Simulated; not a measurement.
# Dy2Ge6, a composed functional: a self-consistent calculation at fixed positions

Program: an electronic-structure code (development build), plane waves with its own PAW datasets. The cell matches entry 1540915 of the Crystallography Open Database, at 0.993 times its volume per atom.

## Input

Lengths are in Å, energies in eV and positions fractional. Keys for the starting density, mixing and convergence are left out.

```yaml
crystal:
  lattice:
    - [2.01634449, 10.33613504, 0.0]
    - [2.01634449, -10.33613504, 0.0]
    - [0.0, 0.0, -3.90997232]
  atoms:
    - { symbol: Dy, position: [0.4161, 0.5839, 0.75] }
    - { symbol: Dy, position: [0.5839, 0.4161, 0.25] }
    - { symbol: Ge, position: [0.0375, 0.9625, 0.75] }
    - { symbol: Ge, position: [0.9625, 0.0375, 0.25] }
    - { symbol: Ge, position: [0.8044, 0.1956, 0.75] }
    - { symbol: Ge, position: [0.1956, 0.8044, 0.25] }
    - { symbol: Ge, position: [0.697, 0.303, 0.75] }
    - { symbol: Ge, position: [0.303, 0.697, 0.25] }
kpoints:
  mp_grid: { grid: [5, 5, 5], shift: [0.0, 0.0, 0.0] }
magnetization:
  spin_polarized: false
scf:
  occupations: { method: tetrahedron }
  lower_state_search: "off"
hamiltonian:
  pseudopotentials: { kind: paw }
  xc: { exchange: { slater: 0.15, b88: 0.85 }, correlation: pbe }
basis:
  ecutwfc: 420
```

## Result

- Free energy: -46888.9184 eV per cell, -5861.1148 eV per atom (its zero depends on the PAW datasets)
- Valence electrons: 124
- k-points at the start of the run: 27
- Spin: not polarised

Electrons near each atom are the smooth valence density's integral over a sphere (radii in Å: Dy 1.40, Ge 1.40). The spheres may overlap, only waves up to 11 Å⁻¹ are summed, and the values aren't ionic charges.

| Atom | Electrons |
|---|---|
| Dy 1 | 17.91 |
| Dy 2 | 17.91 |
| Ge 3 | 13.10 |
| Ge 4 | 13.10 |
| Ge 5 | 13.02 |
| Ge 6 | 13.02 |
| Ge 7 | 12.99 |
| Ge 8 | 12.99 |

Long-wave Fourier components of the smooth valence density, as its integral over the cell times exp(-iG·r), in electrons:

| h k l | d, Å | Re | Im |
|---|---|---|---|
| 1 -1 0 | 10.336 | 0.79 | 0.00 |
| 2 -2 0 | 5.168 | 7.67 | 0.00 |
| 0 1 0 | 3.958 | -4.12 | 0.00 |
| 1 0 0 | 3.958 | -4.12 | 0.00 |
| 1 -1 1 | 3.657 | -15.4 | 0.00 |
| 1 -1 -1 | 3.657 | 15.4 | 0.00 |
| 1 -2 0 | 3.481 | 15.9 | 0.00 |
| 2 -1 0 | 3.481 | 15.9 | 0.00 |
| 3 -3 0 | 3.445 | -6.18 | 0.00 |
| 2 -2 1 | 3.118 | -6.02 | 0.00 |
| 2 -2 -1 | 3.118 | 6.02 | 0.00 |
| 2 -3 0 | 2.887 | 28.6 | 0.00 |
| 3 -2 0 | 2.887 | 28.6 | 0.00 |
| 0 1 1 | 2.782 | 18.6 | 0.00 |

This state isn't known to be the ground state.
